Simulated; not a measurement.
# F6CuSn, PBE +U: a self-consistent calculation at fixed positions

Program: an electronic-structure code (development build), plane waves with its own PAW datasets. The cell is strained, with displaced atoms. It was generated, and needn't be a real material.

## Input

Lengths are in Å, energies in eV and positions fractional. Keys for the starting density, mixing and convergence are left out.

```yaml
crystal:
  lattice:
    - [2.49141, 4.355262, -0.001208]
    - [-2.493427, 4.356427, -0.054808]
    - [-2.444622, 1.423486, 4.405392]
  atoms:
    - { symbol: F, position: [0.375135, 0.583681, 0.211357] }
    - { symbol: F, position: [0.012354, 0.173618, 0.215524] }
    - { symbol: F, position: [0.785379, 0.760452, 0.242536] }
    - { symbol: F, position: [0.646087, 0.402169, 0.78834] }
    - { symbol: F, position: [0.015068, 0.794988, 0.761389] }
    - { symbol: F, position: [0.211117, 0.211994, 0.795854] }
    - { symbol: Cu, position: [0.481379, 0.027097, 0.452484] }
    - { symbol: Sn, position: [0.052039, 0.97059, 0.020941] }
kpoints:
  mp_grid: { grid: [4, 5, 4], shift: [0.5, 0.5, 0.5] }
magnetization:
  spin_polarized: true
scf:
  occupations: { method: fermi_dirac }
hamiltonian:
  pseudopotentials: { kind: paw }
  xc: pbe
  hubbard:
    projectors: all-electron-ortho-atomic
    sites: [{ species: Cu, l: d, u_eff: 2.38 }]
basis:
  ecutwfc: 420
```

## Result

- Free energy: -17491.2037 eV per cell, -2186.4005 eV per atom (its zero depends on the PAW datasets)
- Energy extrapolated to zero smearing: -17491.1802 eV per cell
- Valence electrons: 75
- k-points at the start of the run: 40
- Spin: collinear
- Total spin moment of the cell: about 1.0 μB

Electrons near each atom are the smooth valence density's integral over a sphere (radii in Å: F 0.96, Cu 1.40, Sn 1.40). The spheres may overlap, only waves up to 11 Å⁻¹ are summed, and the values aren't ionic charges. The spin moments are the program's own, from other spheres that don't overlap.

| Atom | Electrons | Spin moment, μB |
|---|---|---|
| F 1 | 7.09 | 0.01 |
| F 2 | 6.91 | 0.03 |
| F 3 | 6.66 | 0.12 |
| F 4 | 6.77 | 0.03 |
| F 5 | 6.70 | 0.07 |
| F 6 | 6.82 | 0.04 |
| Cu 7 | 17.70 | 0.65 |
| Sn 8 | 15.57 | 0.00 |

Eigenvalues of the Hubbard occupation matrices (spin up; spin down):

- Cu 7 3d: 0.99 1.00 1.00 1.00 1.00; 0.36 0.99 1.00 1.00 1.00

Long-wave Fourier components of the smooth valence density, as its integral over the cell times exp(-iG·r), in electrons:

| h k l | d, Å | Re | Im |
|---|---|---|---|
| 0 0 1 | 4.441 | 1.56 | -6.12 |
| 1 1 0 | 4.156 | -0.93 | -1.88 |
| 1 0 0 | 4.129 | 0.61 | -5.47 |
| 0 1 1 | 4.085 | -0.16 | -3.63 |
| 0 1 0 | 3.671 | 20.4 | -0.80 |
| 1 1 1 | 3.624 | 22.0 | 0.23 |
| 1 0 -1 | 3.607 | 21.6 | -6.74 |
| 1 1 -1 | 2.662 | 24.3 | -6.47 |
| 1 0 1 | 2.655 | 21.5 | 1.70 |
| 0 1 2 | 2.607 | 25.2 | 3.77 |
| 1 2 1 | 2.509 | 3.74 | -1.57 |
| 2 1 0 | 2.509 | 13.4 | -2.87 |
| 1 -1 -1 | 2.492 | 4.74 | 0.57 |
| 0 1 -1 | 2.295 | -11.4 | 5.79 |

This state isn't known to be the ground state.
